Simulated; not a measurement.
# Ca2Ni2N2, PBE: a self-consistent calculation at fixed positions

Program: an electronic-structure code (development build), plane waves with its own PAW datasets. The cell is disordered. It was generated, and needn't be a real material.

## Input

Lengths are in Å, energies in eV and positions fractional. Keys for the starting density, mixing and convergence are left out.

```yaml
crystal:
  lattice:
    - [4.757804, 0.185644, 0.894418]
    - [0.170308, 5.022742, -1.133127]
    - [-0.192383, -0.835973, 4.172502]
  atoms:
    - { symbol: Ca, position: [0.467034, 0.311149, 0.590615] }
    - { symbol: Ca, position: [0.392389, 0.715288, 0.300773] }
    - { symbol: Ni, position: [0.869504, 0.92585, 0.555482] }
    - { symbol: Ni, position: [0.919336, 0.445463, 0.946567] }
    - { symbol: "N", position: [0.591837, 0.981875, 0.990557] }
    - { symbol: "N", position: [0.247485, 0.042997, 0.911906] }
kpoints:
  mp_grid: { grid: [4, 4, 5], shift: [0.5, 0.0, 0.0] }
magnetization:
  spin_polarized: false
scf:
  occupations: { method: fermi_dirac }
  lower_state_search: "off"
hamiltonian:
  pseudopotentials: { kind: paw }
  xc: pbe
basis:
  ecutwfc: 420
```

## Result

- Free energy: -16076.2779 eV per cell, -2679.3797 eV per atom (its zero depends on the PAW datasets)
- Energy extrapolated to zero smearing: -16076.1928 eV per cell
- Valence electrons: 66
- k-points at the start of the run: 40
- Spin: not polarised

Electrons near each atom are the smooth valence density's integral over a sphere (radii in Å: Ca 1.40, Ni 1.38, N 1.02). The spheres may overlap, only waves up to 11 Å⁻¹ are summed, and the values aren't ionic charges.

| Atom | Electrons |
|---|---|
| Ca 1 | 8.68 |
| Ca 2 | 8.74 |
| Ni 3 | 17.48 |
| Ni 4 | 17.32 |
| N 5 | 4.57 |
| N 6 | 4.51 |

Long-wave Fourier components of the smooth valence density, as its integral over the cell times exp(-iG·r), in electrons:

| h k l | d, Å | Re | Im |
|---|---|---|---|
| 1 0 0 | 4.785 | 8.10 | 11.2 |
| 0 1 0 | 4.684 | 3.25 | 1.53 |
| 0 1 -1 | 3.860 | -25.9 | -10.5 |
| 0 0 1 | 3.842 | -0.37 | 9.55 |
| 1 1 0 | 3.509 | -3.86 | 3.28 |
| 1 0 1 | 3.251 | -0.73 | 6.34 |
| 1 -1 0 | 3.205 | -1.83 | 1.77 |
| 1 -1 1 | 3.130 | -20.4 | -0.38 |
| 1 1 -1 | 2.892 | -11.8 | -20.5 |
| 1 0 -1 | 2.793 | 11.8 | -9.88 |
| 0 2 -1 | 2.518 | 20.2 | -14.0 |
| 0 1 1 | 2.504 | -7.92 | -5.67 |
| 2 0 0 | 2.392 | 8.89 | 25.6 |
| 1 1 1 | 2.368 | -19.8 | -27.7 |

This state isn't known to be the ground state.
